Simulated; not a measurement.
# Sb4Cd3Pt7, r2SCAN: a self-consistent calculation at fixed positions

Program: an electronic-structure code (development build), plane waves with its own PAW datasets. The cell is a known structure type with other elements put in, at an estimated volume. It was generated, and needn't be a real material.

## Input

Lengths are in Å, energies in eV and positions fractional. Keys for the starting density, mixing and convergence are left out.

```yaml
crystal:
  lattice:
    - [0.0, 4.194925, 0.0]
    - [8.032211, -2.097462, 0.0]
    - [-1.752146, 2.097462, -7.872534]
  atoms:
    - { symbol: Sb, position: [0.3629, 0.1342, 0.4084] }
    - { symbol: Sb, position: [0.6371, 0.8658, 0.5916] }
    - { symbol: Cd, position: [0.174, 0.6627, 0.3147] }
    - { symbol: Cd, position: [0.826, 0.3373, 0.6853] }
    - { symbol: Cd, position: [0.5, 0.0, 0.0] }
    - { symbol: Pt, position: [0.1703, 0.0656, 0.725] }
    - { symbol: Pt, position: [0.8297, 0.9344, 0.275] }
    - { symbol: Pt, position: [0.37658, 0.60016, 0.847] }
    - { symbol: Pt, position: [0.62342, 0.39984, 0.153] }
    - { symbol: Pt, position: [0.01363, 0.70966, 0.6824] }
    - { symbol: Pt, position: [0.98637, 0.29034, 0.3176] }
    - { symbol: Pt, position: [0.5, 0.5, 0.5] }
    - { symbol: Sb, position: [0.1714, 0.3171, 0.9743] }
    - { symbol: Sb, position: [0.8286, 0.6829, 0.0257] }
kpoints:
  mp_grid: { grid: [5, 3, 3], shift: [0.5, 0.0, 0.5] }
magnetization:
  spin_polarized: false
scf:
  occupations: { method: fermi_dirac }
  lower_state_search: "off"
hamiltonian:
  pseudopotentials: { kind: paw }
  xc: r2scan
basis:
  ecutwfc: 500
```

## Result

- Free energy: -138561.6271 eV per cell, -9897.2591 eV per atom (its zero depends on the PAW datasets)
- Energy extrapolated to zero smearing: -138561.5295 eV per cell
- Valence electrons: 246
- k-points at the start of the run: 23
- Spin: not polarised

Electrons near each atom are the smooth valence density's integral over a sphere (radii in Å: Sb 1.40, Cd 1.40, Pt 1.40). The spheres may overlap, only waves up to 11 Å⁻¹ are summed, and the values aren't ionic charges.

| Atom | Electrons |
|---|---|
| Sb 1 | 13.27 |
| Sb 2 | 13.27 |
| Cd 3 | 18.68 |
| Cd 4 | 18.68 |
| Cd 5 | 18.56 |
| Pt 6 | 17.16 |
| Pt 7 | 17.16 |
| Pt 8 | 17.27 |
| Pt 9 | 17.27 |
| Pt 10 | 17.19 |
| Pt 11 | 17.19 |
| Pt 12 | 17.03 |
| Sb 13 | 13.38 |
| Sb 14 | 13.38 |

Long-wave Fourier components of the smooth valence density, as its integral over the cell times exp(-iG·r), in electrons:

| h k l | d, Å | Re | Im |
|---|---|---|---|
| 0 0 1 | 7.872 | -8.60 | 0.00 |
| 0 1 0 | 7.840 | -15.2 | 0.00 |
| 0 1 -1 | 6.279 | 9.80 | 0.00 |
| 0 1 1 | 5.035 | -7.50 | 0.00 |
| 1 -1 1 | 3.979 | 2.03 | 0.00 |
| 1 0 0 | 3.979 | 2.03 | 0.00 |
| 0 0 2 | 3.936 | -15.6 | 0.00 |
| 0 2 0 | 3.920 | 1.05 | 0.00 |
| 1 0 1 | 3.872 | -0.93 | 0.00 |
| 1 -1 0 | 3.872 | -0.93 | 0.00 |
| 0 1 -2 | 3.871 | -3.16 | 0.00 |
| 0 2 -1 | 3.860 | -4.73 | 0.00 |
| 1 -1 2 | 3.298 | -17.0 | 0.00 |
| 1 0 -1 | 3.298 | -17.0 | 0.00 |

This state isn't known to be the ground state.
